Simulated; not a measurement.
# Cl7Be2Cs3, PBE with spin-orbit coupling: a self-consistent calculation at fixed positions

Program: an electronic-structure code (development build), plane waves with its own PAW datasets. The cell is a known structure type with other elements put in, at an estimated volume. It was generated, and needn't be a real material.

## Input

Lengths are in Å, energies in eV and positions fractional. Keys for the starting density, mixing and convergence are left out.

```yaml
crystal:
  lattice:
    - [0.0, 5.079131, 0.0]
    - [5.079131, 0.0, 0.0]
    - [2.539566, 2.539566, -13.145396]
  atoms:
    - { symbol: Cl, position: [0.0, 0.0, 0.0] }
    - { symbol: Be, position: [0.398, 0.398, 0.204] }
    - { symbol: Be, position: [0.602, 0.602, 0.796] }
    - { symbol: Cl, position: [0.594, 0.094, 0.812] }
    - { symbol: Cl, position: [0.094, 0.594, 0.812] }
    - { symbol: Cl, position: [0.406, 0.906, 0.188] }
    - { symbol: Cl, position: [0.906, 0.406, 0.188] }
    - { symbol: Cl, position: [0.303, 0.303, 0.394] }
    - { symbol: Cl, position: [0.697, 0.697, 0.606] }
    - { symbol: Cs, position: [0.5, 0.5, 0.0] }
    - { symbol: Cs, position: [0.18, 0.18, 0.64] }
    - { symbol: Cs, position: [0.82, 0.82, 0.36] }
kpoints:
  mp_grid: { grid: [4, 4, 2], shift: [0.0, 0.0, 0.0] }
magnetization:
  noncollinear: true
  spin_orbit: true
scf:
  occupations: { method: fermi_dirac, width: 0.0276 }
hamiltonian:
  pseudopotentials: { kind: paw_fr }
  xc: pbe
basis:
  ecutwfc: 420
```

## Result

- Free energy: -24780.2871 eV per cell, -2065.0239 eV per atom (its zero depends on the PAW datasets)
- Energy extrapolated to zero smearing: -24780.2811 eV per cell
- Valence electrons: 80
- k-points at the start of the run: 14
- Spin: spinor wavefunctions, with every site's spin moment under 0.01 μB

Electrons near each atom are the smooth valence density's integral over a sphere (radii in Å: Cl 1.28, Be 1.31, Cs 1.40). The spheres may overlap, only waves up to 11 Å⁻¹ are summed, and the values aren't ionic charges.

| Atom | Electrons |
|---|---|
| Cl 1 | 6.16 |
| Be 2 | 1.14 |
| Be 3 | 1.14 |
| Cl 4 | 6.16 |
| Cl 5 | 6.16 |
| Cl 6 | 6.16 |
| Cl 7 | 6.16 |
| Cl 8 | 6.18 |
| Cl 9 | 6.18 |
| Cs 10 | 6.69 |
| Cs 11 | 6.71 |
| Cs 12 | 6.71 |

Long-wave Fourier components of the smooth valence density, as its integral over the cell times exp(-iG·r), in electrons:

| h k l | d, Å | Re | Im |
|---|---|---|---|
| 0 0 1 | 13.145 | 5.20 | 0.00 |
| 0 0 2 | 6.573 | -6.22 | 0.00 |
| 0 1 0 | 4.987 | -0.18 | 0.00 |
| 0 1 1 | 4.987 | -0.18 | 0.00 |
| 1 0 0 | 4.987 | -0.18 | 0.00 |
| 1 0 1 | 4.987 | -0.18 | 0.00 |
| 0 1 2 | 4.394 | -0.59 | 0.00 |
| 0 1 -1 | 4.394 | -0.59 | 0.00 |
| 1 0 2 | 4.394 | -0.59 | 0.00 |
| 1 0 -1 | 4.394 | -0.59 | 0.00 |
| 0 0 3 | 4.382 | 3.79 | 0.00 |
| 0 1 3 | 3.653 | -0.69 | 0.00 |
| 0 1 -2 | 3.653 | -0.69 | 0.00 |
| 1 0 3 | 3.653 | -0.69 | 0.00 |

This state isn't known to be the ground state.
